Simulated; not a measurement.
# Ag6Te4Cs2, RPBE: a self-consistent calculation at fixed positions

Program: an electronic-structure code (development build), plane waves with its own PAW datasets. The cell is disordered. It was generated, and needn't be a real material.

## Input

Lengths are in Å, energies in eV and positions fractional. Keys for the starting density, mixing and convergence are left out.

```yaml
crystal:
  lattice:
    - [7.352178, 0.481346, -0.137697]
    - [-1.029226, 6.840059, -1.542754]
    - [1.238804, 0.790154, 7.44435]
  atoms:
    - { symbol: Ag, position: [0.320936, 0.271188, 0.005879] }
    - { symbol: Ag, position: [0.855942, 0.964096, 0.084693] }
    - { symbol: Te, position: [0.357328, 0.228178, 0.55] }
    - { symbol: Te, position: [0.817907, 0.728146, 0.681105] }
    - { symbol: Te, position: [0.145675, 0.970512, 0.775561] }
    - { symbol: Te, position: [0.377039, 0.705943, 0.893788] }
    - { symbol: Ag, position: [0.069191, 0.98653, 0.390256] }
    - { symbol: Ag, position: [0.190659, 0.593045, 0.573767] }
    - { symbol: Cs, position: [0.767314, 0.238347, 0.744057] }
    - { symbol: Cs, position: [0.623694, 0.551919, 0.283086] }
    - { symbol: Ag, position: [0.455105, 0.990912, 0.205568] }
    - { symbol: Ag, position: [0.116251, 0.596431, 0.199999] }
kpoints:
  mp_grid: { grid: [3, 3, 3], shift: [0.5, 0.5, 0.0] }
magnetization:
  spin_polarized: false
scf:
  occupations: { method: methfessel_paxton, width: 0.1847 }
  lower_state_search: "off"
hamiltonian:
  pseudopotentials: { kind: paw }
  xc: rpbe
basis:
  ecutwfc: 420
```

## Result

- Free energy: -84906.0773 eV per cell, -7075.5064 eV per atom (its zero depends on the PAW datasets)
- Energy extrapolated to zero smearing: -84906.0815 eV per cell
- Valence electrons: 196
- k-points at the start of the run: 14
- Spin: not polarised

Electrons near each atom are the smooth valence density's integral over a sphere (radii in Å: Ag 1.40, Te 1.40, Cs 1.40). The spheres may overlap, only waves up to 11 Å⁻¹ are summed, and the values aren't ionic charges.

| Atom | Electrons |
|---|---|
| Ag 1 | 17.94 |
| Ag 2 | 17.93 |
| Te 3 | 14.09 |
| Te 4 | 14.09 |
| Te 5 | 14.08 |
| Te 6 | 14.01 |
| Ag 7 | 17.92 |
| Ag 8 | 17.97 |
| Cs 9 | 6.73 |
| Cs 10 | 6.72 |
| Ag 11 | 17.93 |
| Ag 12 | 17.91 |

Long-wave Fourier components of the smooth valence density, as its integral over the cell times exp(-iG·r), in electrons:

| h k l | d, Å | Re | Im |
|---|---|---|---|
| 0 0 1 | 7.440 | 5.83 | -5.82 |
| 1 0 0 | 7.272 | 12.9 | -49.8 |
| 0 1 0 | 7.008 | 24.6 | 20.3 |
| 1 0 1 | 5.616 | -15.9 | 6.74 |
| 0 1 -1 | 5.459 | 13.5 | 10.1 |
| 1 -1 0 | 5.200 | 16.3 | -13.1 |
| 1 1 0 | 4.905 | -1.61 | 34.2 |
| 1 0 -1 | 4.865 | -15.1 | 4.54 |
| 0 1 1 | 4.806 | 8.44 | -14.5 |
| 1 -1 1 | 4.718 | 4.37 | 32.6 |
| 1 1 1 | 4.109 | 6.20 | 12.7 |
| 1 1 -1 | 4.082 | -11.7 | -8.78 |
| 1 -1 -1 | 3.917 | -3.06 | 6.03 |
| 0 0 2 | 3.720 | -5.44 | -26.5 |

This state isn't known to be the ground state.
